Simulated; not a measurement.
# I6Ge2Pb2, a composed functional: a self-consistent calculation at fixed positions

Program: an electronic-structure code (development build), plane waves with its own PAW datasets. The cell is a known structure type with other elements put in, at an estimated volume. It was generated, and needn't be a real material.

## Input

Lengths are in Å, energies in eV and positions fractional. Keys for the starting density, mixing and convergence are left out.

```yaml
crystal:
  lattice:
    - [4.555541, 0.0, 0.0]
    - [2.27777, -7.330727, 0.0]
    - [0.0, 0.0, -11.678929]
  atoms:
    - { symbol: I, position: [0.9224, 0.1552, 0.75] }
    - { symbol: I, position: [0.0776, 0.8448, 0.25] }
    - { symbol: Ge, position: [0.2489, 0.5022, 0.75] }
    - { symbol: Ge, position: [0.7511, 0.4978, 0.25] }
    - { symbol: I, position: [0.6436, 0.7128, 0.9435] }
    - { symbol: I, position: [0.3564, 0.2872, 0.4435] }
    - { symbol: I, position: [0.3564, 0.2872, 0.0565] }
    - { symbol: I, position: [0.6436, 0.7128, 0.5565] }
    - { symbol: Pb, position: [0.0, 0.0, 0.0] }
    - { symbol: Pb, position: [0.0, 0.0, 0.5] }
kpoints:
  mp_grid: { grid: [4, 3, 2], shift: [0.5, 0.0, 0.5] }
magnetization:
  spin_polarized: false
scf:
  occupations: { method: fermi_dirac, width: 0.1404 }
  lower_state_search: "off"
hamiltonian:
  pseudopotentials: { kind: paw }
  xc:
    exchange: { pbe: { weight: 1.0, kappa: 1.132, mu: 0.2612 } }
    correlation: pbesol
basis:
  ecutwfc: 420
```

## Result

- Free energy: -78067.0254 eV per cell, -7806.7025 eV per atom (its zero depends on the PAW datasets)
- Energy extrapolated to zero smearing: -78066.7506 eV per cell
- Valence electrons: 158
- k-points at the start of the run: 6
- Spin: not polarised

Electrons near each atom are the smooth valence density's integral over a sphere (radii in Å: I 1.40, Ge 1.40, Pb 1.40). The spheres may overlap, only waves up to 11 Å⁻¹ are summed, and the values aren't ionic charges.

| Atom | Electrons |
|---|---|
| I 1 | 15.08 |
| I 2 | 15.08 |
| Ge 3 | 12.22 |
| Ge 4 | 12.22 |
| I 5 | 15.08 |
| I 6 | 15.08 |
| I 7 | 15.08 |
| I 8 | 15.08 |
| Pb 9 | 11.88 |
| Pb 10 | 11.88 |

Long-wave Fourier components of the smooth valence density, as its integral over the cell times exp(-iG·r), in electrons:

| h k l | d, Å | Re | Im |
|---|---|---|---|
| 0 1 0 | 7.331 | 1.80 | 0.00 |
| 0 1 1 | 6.209 | 4.12 | 0.00 |
| 0 1 -1 | 6.209 | -4.12 | 0.00 |
| 0 0 2 | 5.840 | 13.4 | 0.00 |
| 0 1 2 | 4.567 | 19.0 | 0.00 |
| 0 1 -2 | 4.567 | 19.0 | 0.00 |
| 1 0 0 | 4.350 | 10.6 | 0.00 |
| 1 1 0 | 4.350 | 10.6 | 0.00 |
| 1 0 1 | 4.077 | -3.49 | 0.00 |
| 1 0 -1 | 4.077 | 3.49 | 0.00 |
| 1 1 1 | 4.077 | 3.49 | 0.00 |
| 1 1 -1 | 4.077 | -3.49 | 0.00 |
| 0 2 0 | 3.665 | -12.0 | 0.00 |
| 0 2 1 | 3.497 | 28.8 | 0.00 |

This state isn't known to be the ground state.
